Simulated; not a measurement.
# Pb2Li4O8, r2SCAN: a self-consistent calculation at fixed positions

Program: an electronic-structure code (development build), plane waves with its own PAW datasets. The cell is a known structure type with other elements put in, at an estimated volume. It was generated, and needn't be a real material.

## Input

Lengths are in Å, energies in eV and positions fractional. Keys for the starting density, mixing and convergence are left out.

```yaml
crystal:
  lattice:
    - [-8.205555, 0.0, 0.0]
    - [0.0, 0.0, 4.995102]
    - [0.0, 4.508988, 2.497551]
  atoms:
    - { symbol: Pb, position: [0.75, 0.9697, 0.0564] }
    - { symbol: Pb, position: [0.25, 0.0261, 0.9436] }
    - { symbol: Li, position: [0.9476, 0.2871, 0.3452] }
    - { symbol: Li, position: [0.0524, 0.6323, 0.6548] }
    - { symbol: Li, position: [0.5524, 0.2871, 0.3452] }
    - { symbol: Li, position: [0.4476, 0.6323, 0.6548] }
    - { symbol: O, position: [0.9405, 0.631, 0.3652] }
    - { symbol: O, position: [0.0595, 0.9962, 0.6348] }
    - { symbol: O, position: [0.5595, 0.631, 0.3652] }
    - { symbol: O, position: [0.4405, 0.9962, 0.6348] }
    - { symbol: O, position: [0.0, 0.3257, 0.0] }
    - { symbol: O, position: [0.5, 0.3257, 0.0] }
    - { symbol: O, position: [0.75, 0.1309, 0.3812] }
    - { symbol: O, position: [0.25, 0.5121, 0.6188] }
kpoints:
  mp_grid: { grid: [3, 4, 4], shift: [0.0, 0.0, 0.5] }
magnetization:
  spin_polarized: false
scf:
  occupations: { method: fermi_dirac }
  lower_state_search: "off"
hamiltonian:
  pseudopotentials: { kind: paw }
  xc: r2scan
basis:
  ecutwfc: 500
```

## Result

- Free energy: -29196.1192 eV per cell, -2085.4371 eV per atom (its zero depends on the PAW datasets)
- Energy extrapolated to zero smearing: -29195.8339 eV per cell
- Valence electrons: 88
- k-points at the start of the run: 12
- Spin: not polarised

Electrons near each atom are the smooth valence density's integral over a sphere (radii in Å: Pb 1.40, Li 1.40, O 0.95). The spheres may overlap, only waves up to 11 Å⁻¹ are summed, and the values aren't ionic charges.

| Atom | Electrons |
|---|---|
| Pb 1 | 11.76 |
| Pb 2 | 11.76 |
| Li 3 | 5.37 |
| Li 4 | 5.37 |
| Li 5 | 5.37 |
| Li 6 | 5.37 |
| O 7 | 5.47 |
| O 8 | 5.47 |
| O 9 | 5.47 |
| O 10 | 5.47 |
| O 11 | 5.44 |
| O 12 | 5.44 |
| O 13 | 5.50 |
| O 14 | 5.50 |

Long-wave Fourier components of the smooth valence density, as its integral over the cell times exp(-iG·r), in electrons:

| h k l | d, Å | Re | Im |
|---|---|---|---|
| 0 0 1 | 4.509 | 2.18 | 0.00 |
| 0 1 0 | 4.370 | 12.1 | -5.66 |
| 0 1 1 | 4.370 | 12.1 | -5.66 |
| 2 0 0 | 4.103 | 3.42 | 0.00 |
| 1 0 1 | 3.952 | 21.4 | 0.00 |
| 1 0 -1 | 3.952 | -21.4 | 0.00 |
| 1 1 0 | 3.857 | 0.65 | 2.85 |
| 1 1 1 | 3.857 | -0.65 | -2.85 |
| 1 -1 0 | 3.857 | -0.65 | 2.85 |
| 1 -1 -1 | 3.857 | 0.65 | -2.85 |
| 2 0 1 | 3.035 | -10.5 | 0.00 |
| 2 0 -1 | 3.035 | -10.5 | 0.00 |
| 2 1 0 | 2.991 | -17.8 | -0.94 |
| 2 1 1 | 2.991 | -17.8 | -0.94 |

This state isn't known to be the ground state.
